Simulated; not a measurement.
# Re2Pt2, PBEsol: a self-consistent calculation at fixed positions

Program: an electronic-structure code (development build), plane waves with its own PAW datasets. The cell is a known structure type with other elements put in, at an estimated volume. It was generated, and needn't be a real material.

## Input

Lengths are in Å, energies in eV and positions fractional. Keys for the starting density, mixing and convergence are left out.

```yaml
crystal:
  lattice:
    - [2.30176493, 4.60352987, 2.30176493]
    - [2.30176493, 0.0, 2.30176493]
    - [-2.30176493, 0.0, 2.30176493]
  atoms:
    - { symbol: Re, position: [0.0, 0.0, 0.0], spin: 2, spin_axis: [-0.70711, 0.0, 0.70711] }
    - { symbol: Re, position: [0.5, 0.0, 0.5], spin: 2, spin_axis: [-0.70711, 0.0, 0.70711] }
    - { symbol: Pt, position: [0.0, 0.5, 0.5] }
    - { symbol: Pt, position: [0.5, 0.5, 0.0] }
kpoints:
  mp_grid: { grid: [4, 7, 6], shift: [0.0, 0.5, 0.5] }
magnetization:
  noncollinear: true
  spin_orbit: false
scf:
  occupations: { method: fermi_dirac }
hamiltonian:
  pseudopotentials: { kind: paw }
  xc: pbesol
basis:
  ecutwfc: 420
```

## Result

- Free energy: -46228.7728 eV per cell, -11557.1932 eV per atom (its zero depends on the PAW datasets)
- Energy extrapolated to zero smearing: -46228.6911 eV per cell
- Valence electrons: 66
- k-points at the start of the run: 45
- Spin: spinor wavefunctions, with every site's spin moment under 0.01 μB

Electrons near each atom are the smooth valence density's integral over a sphere (radii in Å: Re 1.40, Pt 1.40). The spheres may overlap, only waves up to 11 Å⁻¹ are summed, and the values aren't ionic charges.

| Atom | Electrons |
|---|---|
| Re 1 | 15.22 |
| Re 2 | 15.22 |
| Pt 3 | 18.65 |
| Pt 4 | 18.65 |

Long-wave Fourier components of the smooth valence density, as its integral over the cell times exp(-iG·r), in electrons:

| h k l | d, Å | Re | Im |
|---|---|---|---|
| 1 0 -1 | 2.658 | -4.72 | 0.00 |
| 0 1 0 | 2.658 | -4.71 | 0.00 |
| 1 0 1 | 2.658 | -4.72 | 0.00 |
| 2 1 0 | 2.658 | -4.71 | 0.00 |
| 2 0 0 | 2.302 | 27.6 | 0.00 |
| 1 1 1 | 2.302 | 27.6 | 0.00 |
| 1 1 -1 | 2.302 | 27.6 | 0.00 |
| 1 -1 -1 | 1.628 | 14.0 | 0.00 |
| 3 1 1 | 1.628 | 14.0 | 0.00 |
| 3 1 -1 | 1.628 | 14.0 | 0.00 |
| 1 -1 1 | 1.628 | 14.0 | 0.00 |
| 0 0 2 | 1.628 | 14.0 | 0.00 |
| 2 2 0 | 1.628 | 14.0 | 0.00 |
| 2 -1 0 | 1.388 | -1.71 | 0.00 |

This state isn't known to be the ground state.
